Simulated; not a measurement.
# BLuRu3, a composed functional: a self-consistent calculation at fixed positions

Program: an electronic-structure code (development build), plane waves with its own PAW datasets. The cell is a known structure type with other elements put in, then strained and with its atoms displaced. It was generated, and needn't be a real material.

## Input

Lengths are in Å, energies in eV and positions fractional. Keys for the starting density, mixing and convergence are left out.

```yaml
crystal:
  lattice:
    - [4.049212, 0.144217, -0.050159]
    - [0.144217, 4.25648, 0.079614]
    - [-0.050159, 0.079614, 4.147672]
  atoms:
    - { symbol: B, position: [0.544355, 0.546837, 0.474353] }
    - { symbol: Lu, position: [0.013945, 0.976049, 0.981465] }
    - { symbol: Ru, position: [0.985466, 0.445975, 0.499988] }
    - { symbol: Ru, position: [0.485133, 0.013492, 0.456294] }
    - { symbol: Ru, position: [0.502862, 0.51457, 0.964438] }
kpoints:
  mp_grid: { grid: [5, 4, 4], shift: [0.5, 0.5, 0.5] }
magnetization:
  spin_polarized: false
scf:
  occupations: { method: fermi_dirac }
  lower_state_search: "off"
hamiltonian:
  pseudopotentials: { kind: paw }
  xc: { exchange: { b88: 0.83, rpbe: 0.17 }, correlation: pbe }
basis:
  ecutwfc: 420
```

## Result

- Free energy: -32601.3617 eV per cell, -6520.2723 eV per atom (its zero depends on the PAW datasets)
- Energy extrapolated to zero smearing: -32601.2787 eV per cell
- Valence electrons: 76
- k-points at the start of the run: 40
- Spin: not polarised

Electrons near each atom are the smooth valence density's integral over a sphere (radii in Å: B 1.15, Lu 1.40, Ru 1.40). The spheres may overlap, only waves up to 11 Å⁻¹ are summed, and the values aren't ionic charges.

| Atom | Electrons |
|---|---|
| B 1 | 3.89 |
| Lu 2 | 23.14 |
| Ru 3 | 15.56 |
| Ru 4 | 15.39 |
| Ru 5 | 15.41 |

Long-wave Fourier components of the smooth valence density, as its integral over the cell times exp(-iG·r), in electrons:

| h k l | d, Å | Re | Im |
|---|---|---|---|
| 0 1 0 | 4.246 | 6.53 | -0.36 |
| 0 0 1 | 4.144 | 6.04 | 1.43 |
| 1 0 0 | 4.041 | 5.97 | -0.98 |
| 1 1 0 | 3.035 | 9.54 | -5.03 |
| 0 1 1 | 3.026 | 8.05 | 4.47 |
| 1 0 -1 | 2.932 | 8.53 | -4.38 |
| 0 1 -1 | 2.909 | 9.23 | 9.33 |
| 1 0 1 | 2.856 | 8.36 | 0.85 |
| 1 -1 0 | 2.830 | 8.65 | -2.63 |
| 1 1 1 | 2.458 | 36.2 | 9.47 |
| 1 1 -1 | 2.439 | 35.9 | -1.43 |
| 1 -1 -1 | 2.387 | 35.0 | -8.62 |
| 1 -1 1 | 2.290 | 33.3 | 1.61 |
| 0 2 0 | 2.123 | 30.7 | 5.29 |

This state isn't known to be the ground state.
